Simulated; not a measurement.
# W2V6, r2SCAN with spin-orbit coupling: a self-consistent calculation at fixed positions

Program: an electronic-structure code (development build), plane waves with its own PAW datasets. The cell is a known structure type with other elements put in, at an estimated volume. It was generated, and needn't be a real material.

## Input

Lengths are in Å, energies in eV and positions fractional. Keys for the starting density, mixing and convergence are left out.

```yaml
crystal:
  lattice:
    - [5.505808, 0.0, 0.0]
    - [-2.752904, 4.768173, 0.0]
    - [0.0, 0.0, 4.392127]
  atoms:
    - { symbol: W, position: [0.3333, 0.6667, 0.25], spin: 1, spin_axis: [0.0, 0.0, 1.0] }
    - { symbol: W, position: [0.6666, 0.3333, 0.75], spin: 1, spin_axis: [0.0, 0.0, 1.0] }
    - { symbol: V, position: [0.833, 0.666, 0.25], spin: 2, spin_axis: [0.0, 0.0, 1.0] }
    - { symbol: V, position: [0.167, 0.833, 0.75], spin: 2, spin_axis: [0.0, 0.0, 1.0] }
    - { symbol: V, position: [0.334, 0.167, 0.25], spin: 2, spin_axis: [0.0, 0.0, 1.0] }
    - { symbol: V, position: [0.167, 0.334, 0.75], spin: 2, spin_axis: [0.0, 0.0, 1.0] }
    - { symbol: V, position: [0.833, 0.167, 0.25], spin: 2, spin_axis: [0.0, 0.0, 1.0] }
    - { symbol: V, position: [0.666, 0.833, 0.75], spin: 2, spin_axis: [0.0, 0.0, 1.0] }
kpoints:
  mp_grid: { grid: [4, 4, 4], shift: [0.0, 0.0, 0.0] }
magnetization:
  noncollinear: true
  spin_orbit: true
scf:
  occupations: { method: gaussian, width: 0.0232 }
hamiltonian:
  pseudopotentials: { kind: paw_fr }
  xc: r2scan
basis:
  ecutwfc: 500
```

## Result

- Free energy: -38240.0329 eV per cell, -4780.0041 eV per atom (its zero depends on the PAW datasets)
- Energy extrapolated to zero smearing: -38240.0310 eV per cell
- Valence electrons: 106
- k-points at the start of the run: 30
- Spin: spinor wavefunctions
- Total spin moment of the cell: about (0.0, 0.0, 9.1) μB

Electrons near each atom are the smooth valence density's integral over a sphere (radii in Å: W 1.40, V 1.40). The spheres may overlap, only waves up to 11 Å⁻¹ are summed, and the values aren't ionic charges. The spin moments are the program's own, under a smooth weight round each atom that overlaps its neighbours', so an atom can show some of a neighbour's spin and they needn't add up to the total.

| Atom | Electrons | Spin moment (x, y, z), μB |
|---|---|---|
| W 1 | 12.65 | 0.00, 0.00, -0.01 |
| W 2 | 12.65 | 0.00, 0.00, -0.01 |
| V 3 | 12.46 | 0.00, 0.00, 1.26 |
| V 4 | 12.46 | 0.00, 0.00, 1.26 |
| V 5 | 12.46 | 0.00, 0.00, 1.26 |
| V 6 | 12.46 | 0.00, 0.00, 1.26 |
| V 7 | 12.46 | 0.00, 0.00, 1.26 |
| V 8 | 12.46 | 0.00, 0.00, 1.26 |

Long-wave Fourier components of the smooth valence density, as its integral over the cell times exp(-iG·r), in electrons:

| h k l | d, Å | Re | Im |
|---|---|---|---|
| 0 1 0 | 4.768 | -0.14 | 0.00 |
| 1 0 0 | 4.768 | -0.15 | 0.00 |
| 1 -1 0 | 4.768 | -0.15 | 0.00 |
| 0 1 1 | 3.231 | -1.48 | 0.00 |
| 0 1 -1 | 3.231 | 1.48 | 0.00 |
| 1 0 1 | 3.231 | 1.48 | 0.00 |
| 1 0 -1 | 3.231 | -1.48 | 0.00 |
| 1 -1 1 | 3.231 | -1.48 | 0.00 |
| 1 -1 -1 | 3.231 | 1.48 | 0.00 |
| 1 1 0 | 2.753 | -2.35 | 0.00 |
| 1 -2 0 | 2.753 | -2.35 | 0.00 |
| 2 -1 0 | 2.753 | -2.35 | 0.01 |
| 0 2 0 | 2.384 | -26.0 | 0.00 |
| 2 0 0 | 2.384 | -26.0 | 0.00 |

This state isn't known to be the ground state.
